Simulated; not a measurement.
# Hf2Ca, r2SCAN: a self-consistent calculation at fixed positions

Program: an electronic-structure code (development build), plane waves with its own PAW datasets. The cell is a known structure type with other elements put in, then strained and with its atoms displaced. It was generated, and needn't be a real material.

## Input

Lengths are in Å, energies in eV and positions fractional. Keys for the starting density, mixing and convergence are left out.

```yaml
crystal:
  lattice:
    - [-0.084378, 3.262958, 0.103472]
    - [3.469071, -0.084378, 0.037189]
    - [1.625554, 1.403448, -5.925579]
  atoms:
    - { symbol: Hf, position: [0.405595, 0.36155, 0.342955] }
    - { symbol: Hf, position: [0.702683, 0.682591, 0.710821] }
    - { symbol: Ca, position: [0.963701, 0.052756, 0.987528] }
kpoints:
  mp_grid: { grid: [6, 5, 3], shift: [0.5, 0.5, 0.0] }
magnetization:
  spin_polarized: false
scf:
  occupations: { method: fermi_dirac }
  lower_state_search: "off"
hamiltonian:
  pseudopotentials: { kind: paw }
  xc: r2scan
basis:
  ecutwfc: 500
```

## Result

- Free energy: -33284.7660 eV per cell, -11094.9220 eV per atom (its zero depends on the PAW datasets)
- Energy extrapolated to zero smearing: -33284.6982 eV per cell
- Valence electrons: 62
- k-points at the start of the run: 45
- Spin: not polarised

Electrons near each atom are the smooth valence density's integral over a sphere (radii in Å: Hf 1.40, Ca 1.40). The spheres may overlap, only waves up to 11 Å⁻¹ are summed, and the values aren't ionic charges.

| Atom | Electrons |
|---|---|
| Hf 1 | 23.86 |
| Hf 2 | 24.03 |
| Ca 3 | 8.92 |

Long-wave Fourier components of the smooth valence density, as its integral over the cell times exp(-iG·r), in electrons:

| h k l | d, Å | Re | Im |
|---|---|---|---|
| 0 0 1 | 5.986 | -10.1 | 3.83 |
| 0 1 0 | 3.350 | -13.8 | 0.77 |
| 0 1 1 | 3.307 | -13.8 | 4.72 |
| 1 0 0 | 3.193 | -14.5 | 8.45 |
| 1 0 1 | 3.092 | -9.77 | 10.2 |
| 0 0 2 | 2.993 | -16.4 | 8.56 |
| 0 1 -1 | 2.648 | 35.9 | -1.02 |
| 1 0 -1 | 2.605 | 34.8 | -4.45 |
| 0 1 2 | 2.585 | 31.9 | -14.9 |
| 1 0 2 | 2.447 | 27.3 | -16.8 |
| 1 -1 0 | 2.436 | 32.8 | -3.48 |
| 1 1 1 | 2.314 | 26.9 | -17.2 |
| 1 -1 -1 | 2.280 | -5.46 | 2.27 |
| 1 -1 1 | 2.232 | -8.57 | 7.06 |

This state isn't known to be the ground state.
